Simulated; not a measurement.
# SrBi2Mg2, a composed functional: a self-consistent calculation at fixed positions

Program: an electronic-structure code (development build), plane waves with its own PAW datasets. The cell is a known structure type with other elements put in, at an estimated volume. It was generated, and needn't be a real material.

## Input

Lengths are in Å, energies in eV and positions fractional. Keys for the starting density, mixing and convergence are left out.

```yaml
crystal:
  lattice:
    - [4.69362, 0.0, 0.0]
    - [-2.34681, 4.064797, 0.0]
    - [0.0, 0.0, 7.708431]
  atoms:
    - { symbol: Sr, position: [0.0, 0.0, 0.0] }
    - { symbol: Bi, position: [0.6667, 0.3333, 0.24992] }
    - { symbol: Bi, position: [0.3333, 0.6667, 0.75008] }
    - { symbol: Mg, position: [0.6667, 0.3333, 0.6276] }
    - { symbol: Mg, position: [0.3333, 0.6667, 0.3724] }
kpoints:
  mp_grid: { grid: [5, 5, 3], shift: [0.0, 0.0, 0.5] }
magnetization:
  spin_polarized: false
scf:
  occupations: { method: fermi_dirac }
  lower_state_search: "off"
hamiltonian:
  pseudopotentials: { kind: paw }
  xc: { exchange: r2scan, correlation: pbe }
basis:
  ecutwfc: 500
```

## Result

- Free energy: -32229.7943 eV per cell, -6445.9589 eV per atom (its zero depends on the PAW datasets)
- Energy extrapolated to zero smearing: -32229.7943 eV per cell
- Valence electrons: 60
- k-points at the start of the run: 24
- Spin: not polarised

Electrons near each atom are the smooth valence density's integral over a sphere (radii in Å: Sr 1.40, Bi 1.40, Mg 1.40). The spheres may overlap, only waves up to 11 Å⁻¹ are summed, and the values aren't ionic charges.

| Atom | Electrons |
|---|---|
| Sr 1 | 8.03 |
| Bi 2 | 13.13 |
| Bi 3 | 13.13 |
| Mg 4 | 8.89 |
| Mg 5 | 8.89 |

Long-wave Fourier components of the smooth valence density, as its integral over the cell times exp(-iG·r), in electrons:

| h k l | d, Å | Re | Im |
|---|---|---|---|
| 0 0 1 | 7.708 | -4.31 | 0.00 |
| 0 1 0 | 4.065 | -12.2 | 0.00 |
| 1 0 0 | 4.065 | -12.2 | 0.00 |
| 1 -1 0 | 4.065 | -12.3 | 0.00 |
| 0 0 2 | 3.854 | -14.7 | 0.00 |
| 0 1 1 | 3.595 | 3.79 | 0.00 |
| 0 1 -1 | 3.595 | 17.9 | 0.00 |
| 1 0 1 | 3.595 | 17.9 | 0.00 |
| 1 0 -1 | 3.595 | 3.79 | 0.00 |
| 1 -1 1 | 3.595 | 3.80 | 0.00 |
| 1 -1 -1 | 3.595 | 17.9 | 0.00 |
| 0 1 2 | 2.797 | -0.11 | 0.00 |
| 0 1 -2 | 2.797 | 23.6 | 0.00 |
| 1 0 2 | 2.797 | 23.6 | 0.00 |

This state isn't known to be the ground state.
